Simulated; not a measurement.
# Se4Dy2Li2, PBE +U: a self-consistent calculation at fixed positions

Program: an electronic-structure code (development build), plane waves with its own PAW datasets. The cell is a known structure type with other elements put in, at an estimated volume. It was generated, and needn't be a real material.

## Input

Lengths are in Å, energies in eV and positions fractional. Keys for the starting density, mixing and convergence are left out.

```yaml
crystal:
  lattice:
    - [1.97357573, 1.13944543, 6.73001619]
    - [-1.97357673, 3.41833529, 0.0]
    - [5.92072919, -1.13944543, -6.73001619]
  atoms:
    - { symbol: Se, position: [0.02, 0.74, 0.24] }
    - { symbol: Se, position: [0.52, 0.74, 0.74] }
    - { symbol: Se, position: [0.48, 0.26, 0.26] }
    - { symbol: Se, position: [0.98, 0.26, 0.76] }
    - { symbol: Dy, position: [0.0, 0.0, 0.0], spin: 5.0 }
    - { symbol: Dy, position: [0.5, 0.0, 0.5], spin: -5.0 }
    - { symbol: Li, position: [0.0, 0.5, 0.5] }
    - { symbol: Li, position: [0.5, 0.5, 0.0] }
kpoints:
  mp_grid: { grid: [3, 5, 3], shift: [0.0, 0.0, 0.0] }
magnetization:
  spin_polarized: true
scf:
  occupations: { method: fermi_dirac }
hamiltonian:
  pseudopotentials: { kind: paw }
  xc: pbe
  hubbard:
    projectors: all-electron-ortho-atomic
    sites: [{ species: Dy, l: f, u: 7.66, j: 0.77 }]
basis:
  ecutwfc: 420
```

## Result

- Free energy: -43508.2786 eV per cell, -5438.5348 eV per atom (its zero depends on the PAW datasets)
- Energy extrapolated to zero smearing: -43508.2786 eV per cell
- Valence electrons: 110
- k-points at the start of the run: 23
- Spin: collinear
- Total spin moment of the cell: about 0.0 μB

Electrons near each atom are the smooth valence density's integral over a sphere (radii in Å: Se 1.40, Dy 1.40, Li 1.40). The spheres may overlap, only waves up to 11 Å⁻¹ are summed, and the values aren't ionic charges. The spin moments are the program's own, from other spheres that don't overlap.

| Atom | Electrons | Spin moment, μB |
|---|---|---|
| Se 1 | 15.23 | -0.01 |
| Se 2 | 15.23 | 0.01 |
| Se 3 | 15.23 | 0.01 |
| Se 4 | 15.23 | -0.01 |
| Dy 5 | 17.91 | 4.98 |
| Dy 6 | 17.91 | -4.98 |
| Li 7 | 2.34 | 0.00 |
| Li 8 | 2.34 | 0.00 |

Long-wave Fourier components of the smooth valence density, as its integral over the cell times exp(-iG·r), in electrons:

| h k l | d, Å | Re | Im |
|---|---|---|---|
| 1 0 -1 | 6.730 | 41.5 | 0.00 |
| 0 1 0 | 3.370 | 20.2 | 0.00 |
| 0 1 -2 | 3.370 | 20.2 | 0.00 |
| 1 0 1 | 3.370 | 20.2 | 0.00 |
| 2 0 -2 | 3.365 | -12.9 | 0.00 |
| 1 1 -1 | 3.238 | -15.6 | 0.00 |
| 1 -1 1 | 3.238 | -15.6 | 0.00 |
| 0 0 2 | 3.238 | -15.5 | 0.00 |
| 1 -1 -1 | 2.830 | 68.2 | 0.00 |
| 1 1 -3 | 2.830 | 68.2 | 0.00 |
| 2 0 0 | 2.830 | 68.2 | 0.00 |
| 2 1 -2 | 2.609 | 6.73 | 0.00 |
| 2 -1 0 | 2.609 | 6.73 | 0.00 |
| 1 0 -3 | 2.609 | 6.77 | 0.00 |

This state isn't known to be the ground state. An open f shell has many self-consistent states, and a run often ends in a higher one.
